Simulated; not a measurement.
# Mn9NiLu2, r2SCAN: a self-consistent calculation at fixed positions

Program: an electronic-structure code (development build), plane waves with its own PAW datasets. The cell is a crystal's, with a point defect. It was generated, and needn't be a real material.

## Input

Lengths are in Å, energies in eV and positions fractional. Keys for the starting density, mixing and convergence are left out.

```yaml
crystal:
  lattice:
    - [5.289027, 0.025983, -0.031026]
    - [-2.622011, 4.613394, 0.036959]
    - [-0.051247, 0.040904, 8.711251]
  atoms:
    - { symbol: Mn, position: [0.336909, 0.685847, 0.640863] }
    - { symbol: Mn, position: [0.665359, 0.335695, 0.145465] }
    - { symbol: Ni, position: [0.173679, 0.835972, 0.945925] }
    - { symbol: Mn, position: [0.315513, 0.141292, 0.461404] }
    - { symbol: Mn, position: [0.161187, 0.332673, 0.955025] }
    - { symbol: Mn, position: [0.856565, 0.194514, 0.442797] }
    - { symbol: Mn, position: [0.674623, 0.844946, 0.946742] }
    - { symbol: Mn, position: [0.828965, 0.651418, 0.450163] }
    - { symbol: Mn, position: [0.99584, 0.998744, 0.18265] }
    - { symbol: Mn, position: [0.997873, 0.004227, 0.687555] }
    - { symbol: Lu, position: [0.333771, 0.661339, 0.265345] }
    - { symbol: Lu, position: [0.661592, 0.33396, 0.744118] }
kpoints:
  mp_grid: { grid: [4, 4, 2], shift: [0.5, 0.5, 0.5] }
magnetization:
  spin_polarized: false
scf:
  occupations: { method: fermi_dirac }
  lower_state_search: "off"
hamiltonian:
  pseudopotentials: { kind: paw }
  xc: r2scan
basis:
  ecutwfc: 500
```

## Result

- Free energy: -70453.4131 eV per cell, -5871.1178 eV per atom (its zero depends on the PAW datasets)
- Energy extrapolated to zero smearing: -70452.9362 eV per cell
- Valence electrons: 203
- k-points at the start of the run: 16
- Spin: not polarised

Electrons near each atom are the smooth valence density's integral over a sphere (radii in Å: Mn 1.40, Ni 1.38, Lu 1.40). The spheres may overlap, only waves up to 11 Å⁻¹ are summed, and the values aren't ionic charges.

| Atom | Electrons |
|---|---|
| Mn 1 | 13.97 |
| Mn 2 | 13.93 |
| Ni 3 | 17.44 |
| Mn 4 | 14.38 |
| Mn 5 | 14.29 |
| Mn 6 | 14.37 |
| Mn 7 | 14.30 |
| Mn 8 | 14.35 |
| Mn 9 | 14.32 |
| Mn 10 | 14.35 |
| Lu 11 | 22.79 |
| Lu 12 | 22.81 |

Long-wave Fourier components of the smooth valence density, as its integral over the cell times exp(-iG·r), in electrons:

| h k l | d, Å | Re | Im |
|---|---|---|---|
| 0 0 1 | 8.710 | -0.34 | 1.62 |
| 0 1 0 | 4.626 | 6.37 | 1.87 |
| 1 0 0 | 4.611 | 8.01 | -3.78 |
| 1 -1 0 | 4.572 | 0.89 | -3.16 |
| 0 0 2 | 4.355 | -0.18 | 5.54 |
| 0 1 1 | 4.102 | 14.0 | 11.9 |
| 1 0 -1 | 4.085 | 11.5 | -5.43 |
| 1 -1 -1 | 4.073 | -12.9 | 5.97 |
| 0 1 -1 | 4.070 | -5.07 | 4.02 |
| 1 0 1 | 4.066 | -8.05 | -8.08 |
| 1 -1 1 | 4.024 | 15.7 | 4.59 |
| 0 1 2 | 3.186 | 9.13 | 1.57 |
| 1 -1 -2 | 3.177 | 14.5 | 0.05 |
| 1 0 -2 | 3.175 | 12.6 | -8.93 |

This state isn't known to be the ground state.
